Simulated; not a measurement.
# Si4Yb2, PBEsol: a self-consistent calculation at fixed positions

Program: an electronic-structure code (development build), plane waves with its own PAW datasets. The cell is a known structure type with other elements put in, at an estimated volume. It was generated, and needn't be a real material.

## Input

Lengths are in Å, energies in eV and positions fractional. Keys for the starting density, mixing and convergence are left out.

```yaml
crystal:
  lattice:
    - [0.0, 3.936128, 0.0]
    - [3.936128, 0.0, 0.0]
    - [1.968064, 1.968064, -6.806614]
  atoms:
    - { symbol: Si, position: [0.417, 0.417, 0.166] }
    - { symbol: Si, position: [0.167, 0.667, 0.666] }
    - { symbol: Si, position: [0.333, 0.833, 0.334] }
    - { symbol: Si, position: [0.583, 0.583, 0.834] }
    - { symbol: Yb, position: [0.0, 0.0, 0.0], spin: 1, spin_axis: [0.9584, 0.24473, -0.14688] }
    - { symbol: Yb, position: [0.75, 0.25, 0.5], spin: 1, spin_axis: [0.53324, -0.25548, -0.80646] }
kpoints:
  mp_grid: { grid: [5, 5, 3], shift: [0.0, 0.0, 0.5] }
magnetization:
  noncollinear: true
  spin_orbit: false
scf:
  occupations: { method: fermi_dirac, width: 0.034 }
hamiltonian:
  pseudopotentials: { kind: paw }
  xc: pbesol
basis:
  ecutwfc: 420
```

## Result

- Free energy: -29842.4337 eV per cell, -4973.7389 eV per atom (its zero depends on the PAW datasets)
- Energy extrapolated to zero smearing: -29842.4280 eV per cell
- Valence electrons: 64
- k-points at the start of the run: 24
- Spin: spinor wavefunctions, with every site's spin moment under 0.01 μB

Electrons near each atom are the smooth valence density's integral over a sphere (radii in Å: Si 1.40, Yb 1.40). The spheres may overlap, only waves up to 11 Å⁻¹ are summed, and the values aren't ionic charges.

| Atom | Electrons |
|---|---|
| Si 1 | 3.78 |
| Si 2 | 3.78 |
| Si 3 | 3.78 |
| Si 4 | 3.78 |
| Yb 5 | 22.20 |
| Yb 6 | 22.20 |

Long-wave Fourier components of the smooth valence density, as its integral over the cell times exp(-iG·r), in electrons:

| h k l | d, Å | Re | Im |
|---|---|---|---|
| 0 1 0 | 3.781 | 15.4 | -15.4 |
| 0 1 1 | 3.781 | 15.4 | 15.4 |
| 1 0 0 | 3.781 | 15.4 | 15.4 |
| 1 0 1 | 3.781 | 15.4 | -15.4 |
| 0 0 2 | 3.403 | 32.3 | 0.00 |
| 0 1 2 | 2.973 | 16.3 | -16.3 |
| 0 1 -1 | 2.973 | 16.3 | 16.3 |
| 1 0 2 | 2.973 | 16.3 | 16.3 |
| 1 0 -1 | 2.973 | 16.3 | -16.3 |
| 1 1 0 | 2.576 | 30.9 | 0.00 |
| 1 1 2 | 2.576 | 30.9 | 0.00 |
| 1 -1 1 | 2.576 | 30.9 | 0.00 |
| 1 -1 -1 | 2.576 | 30.9 | 0.00 |
| 0 1 3 | 2.239 | 13.7 | 13.7 |

This state isn't known to be the ground state.
